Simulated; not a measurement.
# F12K2Nb2, a composed functional: a self-consistent calculation at fixed positions

Program: an electronic-structure code (development build), plane waves with its own PAW datasets. The cell is a slab in vacuum. It was generated, and needn't be a real material.

## Input

Lengths are in Å, energies in eV and positions fractional. Keys for the starting density, mixing and convergence are left out.

```yaml
crystal:
  lattice:
    - [5.20597, 0.0, 0.0]
    - [0.084724, -5.313535, 0.0]
    - [0.0, 0.0, 25.88905343]
  atoms:
    - { symbol: F, position: [0.117173, 0.220928, 0.61545004] }
    - { symbol: F, position: [0.718383, 0.080117, 0.52608883] }
    - { symbol: F, position: [0.860271, 0.664442, 0.61524634] }
    - { symbol: F, position: [0.26512, 0.834155, 0.52862029] }
    - { symbol: F, position: [0.11312, 0.701066, 0.41568088] }
    - { symbol: F, position: [0.716032, 0.866629, 0.32834227] }
    - { symbol: F, position: [0.865262, 0.2575, 0.41596485] }
    - { symbol: F, position: [0.27272, 0.117653, 0.32832409] }
    - { symbol: F, position: [0.692785, 0.232413, 0.67167591] }
    - { symbol: F, position: [0.700731, 0.683803, 0.47362039] }
    - { symbol: F, position: [0.270475, 0.63957, 0.67095274] }
    - { symbol: F, position: [0.282689, 0.260548, 0.4721786] }
    - { symbol: K, position: [0.485019, 0.454146, 0.57059792] }
    - { symbol: K, position: [0.49603, 0.488744, 0.3729445] }
    - { symbol: Nb, position: [0.991926, 0.92976, 0.66983051] }
    - { symbol: Nb, position: [0.985342, 0.971194, 0.47123357] }
kpoints:
  mp_grid: { grid: [4, 4, 1], shift: [0.0, 0.0, 0.0] }
magnetization:
  spin_polarized: false
scf:
  occupations: { method: cold, width: 0.0751 }
  lower_state_search: "off"
hamiltonian:
  pseudopotentials: { kind: paw }
  xc: { exchange: { rpw86: 0.27, slater: 0.73 }, correlation: pbe }
efield:
  axis: 3
  dipole_correction: true
basis:
  ecutwfc: 420
```

## Result

- Free energy: -21403.4291 eV per cell, -1337.7143 eV per atom (its zero depends on the PAW datasets)
- Energy extrapolated to zero smearing: -21403.4156 eV per cell
- Valence electrons: 128
- k-points at the start of the run: 10
- Spin: not polarised

Electrons near each atom are the smooth valence density's integral over a sphere (radii in Å: F 0.96, K 1.40, Nb 1.40). The spheres may overlap, only waves up to 11 Å⁻¹ are summed, and the values aren't ionic charges.

| Atom | Electrons |
|---|---|
| F 1 | 6.55 |
| F 2 | 6.61 |
| F 3 | 6.57 |
| F 4 | 6.58 |
| F 5 | 6.57 |
| F 6 | 6.37 |
| F 7 | 6.56 |
| F 8 | 6.37 |
| F 9 | 6.56 |
| F 10 | 6.58 |
| F 11 | 6.58 |
| F 12 | 6.57 |
| K 13 | 7.83 |
| K 14 | 7.83 |
| Nb 15 | 10.85 |
| Nb 16 | 10.80 |

Long-wave Fourier components of the smooth valence density, as its integral over the cell times exp(-iG·r), in electrons:

| h k l | d, Å | Re | Im |
|---|---|---|---|
| 0 0 1 | 25.889 | -96.3 | 8.47 |
| 0 0 2 | 12.944 | 29.5 | -5.97 |
| 0 0 3 | 8.630 | 17.1 | -6.29 |
| 0 0 4 | 6.472 | -15.5 | 16.9 |
| 0 1 0 | 5.314 | 11.7 | 3.15 |
| 1 0 0 | 5.205 | 12.7 | 1.07 |
| 0 1 1 | 5.205 | -8.73 | -3.43 |
| 0 1 -1 | 5.205 | -6.15 | -0.78 |
| 0 0 5 | 5.178 | -13.0 | -17.0 |
| 1 0 1 | 5.103 | -9.71 | 8.57 |
| 1 0 -1 | 5.103 | -9.76 | -10.4 |
| 0 1 2 | 4.915 | 1.96 | 1.27 |
| 0 1 -2 | 4.915 | 0.17 | -0.46 |
| 1 0 2 | 4.830 | 2.69 | -6.32 |

This state isn't known to be the ground state.
